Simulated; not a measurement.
# Eu4N4Cl4C2, LDA +U: a self-consistent calculation at fixed positions

Program: an electronic-structure code (development build), plane waves with its own PAW datasets. The cell is strained, with displaced atoms. It was generated, and needn't be a real material.

## Input

Lengths are in Å, energies in eV and positions fractional. Keys for the starting density, mixing and convergence are left out.

```yaml
crystal:
  lattice:
    - [4.56997, 6.073894, 0.08854]
    - [4.684305, -2.111308, 0.096123]
    - [0.775886, 4.085423, -6.903071]
  atoms:
    - { symbol: Eu, position: [0.024736, 0.617721, 0.270902], spin: 7.0 }
    - { symbol: Eu, position: [0.524887, 0.109265, 0.265521], spin: 7.0 }
    - { symbol: Eu, position: [0.467535, 0.900825, 0.73249], spin: 7.0 }
    - { symbol: Eu, position: [0.975022, 0.389014, 0.73397], spin: 7.0 }
    - { symbol: "N", position: [0.279484, 0.951952, 0.561026] }
    - { symbol: "N", position: [0.778457, 0.448372, 0.55249] }
    - { symbol: "N", position: [0.213894, 0.558683, 0.452434] }
    - { symbol: "N", position: [0.72155, 0.051179, 0.440403] }
    - { symbol: Cl, position: [0.26817, 0.477376, 0.847344] }
    - { symbol: Cl, position: [0.7599, 0.982101, 0.855847] }
    - { symbol: Cl, position: [0.232495, 0.025198, 0.145015] }
    - { symbol: Cl, position: [0.739919, 0.508117, 0.143098] }
    - { symbol: C, position: [0.263673, 0.737511, 0.486672] }
    - { symbol: C, position: [0.746657, 0.258148, 0.500659] }
kpoints:
  mp_grid: { grid: [3, 4, 3], shift: [0.5, 0.0, 0.5] }
magnetization:
  spin_polarized: true
scf:
  occupations: { method: fermi_dirac }
  lower_state_search: "off"
hamiltonian:
  pseudopotentials: { kind: paw }
  xc: lda
  hubbard:
    projectors: all-electron-ortho-atomic
    sites: [{ species: Eu, l: f, u_eff: 3.3 }]
basis:
  ecutwfc: 420
```

## Result

- Free energy: -40440.0084 eV per cell, -2888.5720 eV per atom (its zero depends on the PAW datasets)
- Energy extrapolated to zero smearing: -40440.0082 eV per cell
- Valence electrons: 124
- k-points at the start of the run: 19
- Spin: collinear
- Total spin moment of the cell: about 28.0 μB

Electrons near each atom are the smooth valence density's integral over a sphere (radii in Å: Eu 1.40, N 1.02, Cl 1.28, C 1.06). The spheres may overlap, only waves up to 11 Å⁻¹ are summed, and the values aren't ionic charges. The spin moments are the program's own, from other spheres that don't overlap.

| Atom | Electrons | Spin moment, μB |
|---|---|---|
| Eu 1 | 14.91 | 6.71 |
| Eu 2 | 14.91 | 6.71 |
| Eu 3 | 14.93 | 6.66 |
| Eu 4 | 14.91 | 6.72 |
| N 5 | 5.35 | -0.02 |
| N 6 | 5.57 | -0.01 |
| N 7 | 5.61 | -0.01 |
| N 8 | 5.43 | -0.02 |
| Cl 9 | 6.26 | -0.01 |
| Cl 10 | 6.25 | -0.01 |
| Cl 11 | 6.26 | -0.01 |
| Cl 12 | 6.25 | -0.01 |
| C 13 | 5.68 | 0.00 |
| C 14 | 5.76 | 0.00 |

Long-wave Fourier components of the smooth valence density, as its integral over the cell times exp(-iG·r), in electrons:

| h k l | d, Å | Re | Im |
|---|---|---|---|
| 0 0 1 | 6.915 | -16.3 | 0.16 |
| 1 0 1 | 6.645 | 0.94 | 0.12 |
| 1 0 0 | 6.423 | -0.09 | -0.53 |
| 0 1 0 | 4.825 | 0.82 | -0.90 |
| 1 1 0 | 4.632 | -26.5 | 0.33 |
| 0 1 -1 | 4.584 | -0.39 | -0.70 |
| 1 1 1 | 4.039 | 22.2 | -1.29 |
| 1 0 2 | 3.988 | -0.49 | 1.68 |
| 1 0 -1 | 3.844 | -1.14 | 0.63 |
| 1 -1 1 | 3.782 | -12.8 | -0.41 |
| 2 0 1 | 3.705 | -15.9 | -0.58 |
| 1 1 -1 | 3.682 | -29.6 | 0.53 |
| 0 1 1 | 3.532 | 1.54 | -0.82 |
| 0 0 2 | 3.457 | -30.6 | 0.41 |

This state isn't known to be the ground state.
